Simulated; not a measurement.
# Os4Te8, PBE: a self-consistent calculation at fixed positions

Program: an electronic-structure code (development build), plane waves with its own PAW datasets. The cell is strained, with displaced atoms. It was generated, and needn't be a real material.

## Input

Lengths are in Å, energies in eV and positions fractional. Keys for the starting density, mixing and convergence are left out.

```yaml
crystal:
  lattice:
    - [6.324161, -0.003138, -0.034949]
    - [-0.003138, 6.318216, -0.015917]
    - [-0.034949, -0.015917, 6.324319]
  atoms:
    - { symbol: Os, position: [0.015716, 0.990825, 0.00109] }
    - { symbol: Os, position: [0.471173, 0.008371, 0.482901] }
    - { symbol: Os, position: [0.517279, 0.494561, 0.973785] }
    - { symbol: Os, position: [0.976217, 0.508691, 0.48217] }
    - { symbol: Te, position: [0.363927, 0.382888, 0.382207] }
    - { symbol: Te, position: [0.085817, 0.613154, 0.88065] }
    - { symbol: Te, position: [0.877006, 0.115277, 0.596582] }
    - { symbol: Te, position: [0.635784, 0.891908, 0.125437] }
    - { symbol: Te, position: [0.621761, 0.639092, 0.590709] }
    - { symbol: Te, position: [0.890865, 0.392298, 0.10628] }
    - { symbol: Te, position: [0.095537, 0.886693, 0.361857] }
    - { symbol: Te, position: [0.38463, 0.097538, 0.896187] }
kpoints:
  mp_grid: { grid: [3, 3, 3], shift: [0.5, 0.5, 0.0] }
magnetization:
  spin_polarized: false
scf:
  occupations: { method: fermi_dirac }
  lower_state_search: "off"
hamiltonian:
  pseudopotentials: { kind: paw }
  xc: pbe
basis:
  ecutwfc: 420
```

## Result

- Free energy: -101373.4040 eV per cell, -8447.7837 eV per atom (its zero depends on the PAW datasets)
- Energy extrapolated to zero smearing: -101373.4017 eV per cell
- Valence electrons: 192
- k-points at the start of the run: 14
- Spin: not polarised

Electrons near each atom are the smooth valence density's integral over a sphere (radii in Å: Os 1.40, Te 1.40). The spheres may overlap, only waves up to 11 Å⁻¹ are summed, and the values aren't ionic charges.

| Atom | Electrons |
|---|---|
| Os 1 | 15.26 |
| Os 2 | 15.11 |
| Os 3 | 14.87 |
| Os 4 | 15.20 |
| Te 5 | 14.33 |
| Te 6 | 14.50 |
| Te 7 | 14.34 |
| Te 8 | 14.41 |
| Te 9 | 14.41 |
| Te 10 | 14.57 |
| Te 11 | 14.56 |
| Te 12 | 14.40 |

Long-wave Fourier components of the smooth valence density, as its integral over the cell times exp(-iG·r), in electrons:

| h k l | d, Å | Re | Im |
|---|---|---|---|
| 0 0 1 | 6.324 | -0.45 | -5.92 |
| 1 0 0 | 6.324 | 5.37 | 3.56 |
| 0 1 0 | 6.318 | 2.44 | 2.62 |
| 1 0 -1 | 4.497 | 2.60 | 1.96 |
| 0 1 -1 | 4.481 | 0.61 | 2.71 |
| 1 -1 0 | 4.472 | 1.07 | -7.83 |
| 1 1 0 | 4.467 | -7.10 | -1.84 |
| 0 1 1 | 4.458 | 0.08 | -3.48 |
| 1 0 1 | 4.447 | 1.24 | -3.60 |
| 1 1 -1 | 3.668 | 5.50 | -1.26 |
| 1 -1 -1 | 3.659 | 3.26 | -3.87 |
| 1 -1 1 | 3.644 | 5.40 | -5.67 |
| 1 1 1 | 3.629 | 9.61 | 2.49 |
| 0 0 2 | 3.162 | 49.9 | 8.41 |

This state isn't known to be the ground state.
